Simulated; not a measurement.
# Ni2N2, LDA: a self-consistent calculation at fixed positions

Program: an electronic-structure code (development build), plane waves with its own PAW datasets. The cell is a known structure type with other elements put in, at an estimated volume. It was generated, and needn't be a real material.

## Input

Lengths are in Å, energies in eV and positions fractional. Keys for the starting density, mixing and convergence are left out.

```yaml
crystal:
  lattice:
    - [2.975903, 0.0, 0.0]
    - [-1.487952, 2.57721, 0.0]
    - [0.0, 0.0, 4.761636]
  atoms:
    - { symbol: Ni, position: [0.3333, 0.6667, 0.0], spin: 1.97, spin_axis: [0.90668, -0.19722, -0.37288] }
    - { symbol: Ni, position: [0.6666, 0.3333, 0.5], spin: 1.97, spin_axis: [0.31419, -0.27411, 0.90893] }
    - { symbol: "N", position: [0.3333, 0.6667, 0.38] }
    - { symbol: "N", position: [0.6666, 0.3333, 0.88] }
kpoints:
  mp_grid: { grid: [7, 7, 4], shift: [0.0, 0.0, 0.0] }
magnetization:
  noncollinear: true
  spin_orbit: false
scf:
  occupations: { method: fermi_dirac }
hamiltonian:
  pseudopotentials: { kind: paw }
  xc: lda
basis:
  ecutwfc: 420
```

## Result

The moments were held by a constraint that the input above leaves out: spin_locking {"lock_directions": true}.

- Free energy: -12293.0958 eV per cell, -3073.2740 eV per atom (its zero depends on the PAW datasets)
- Energy extrapolated to zero smearing: -12293.0530 eV per cell
- Valence electrons: 46
- k-points at the start of the run: 48
- Spin: spinor wavefunctions, with every site's spin moment under 0.01 μB

Electrons near each atom are the smooth valence density's integral over a sphere (radii in Å: Ni 1.38, N 1.02). The spheres may overlap, only waves up to 11 Å⁻¹ are summed, and the values aren't ionic charges.

| Atom | Electrons |
|---|---|
| Ni 1 | 19.09 |
| Ni 2 | 19.09 |
| N 3 | 5.10 |
| N 4 | 5.10 |

Long-wave Fourier components of the smooth valence density, as its integral over the cell times exp(-iG·r), in electrons:

| h k l | d, Å | Re | Im |
|---|---|---|---|
| 0 1 0 | 2.577 | -15.3 | 0.00 |
| 1 0 0 | 2.577 | -15.4 | 0.00 |
| 1 -1 0 | 2.577 | -15.4 | 0.00 |
| 0 0 2 | 2.381 | 24.1 | 5.31 |
| 0 1 1 | 2.267 | 2.95 | 16.8 |
| 0 1 -1 | 2.267 | -2.95 | 16.8 |
| 1 -1 1 | 2.267 | 2.94 | 16.8 |
| 1 -1 -1 | 2.267 | -2.96 | 16.7 |
| 1 0 1 | 2.267 | -2.94 | -16.8 |
| 1 0 -1 | 2.267 | 2.96 | -16.7 |
| 0 1 2 | 1.749 | -9.35 | -1.53 |
| 0 1 -2 | 1.749 | -9.35 | 1.53 |
| 1 0 2 | 1.749 | -9.35 | -1.53 |
| 1 0 -2 | 1.749 | -9.35 | 1.53 |
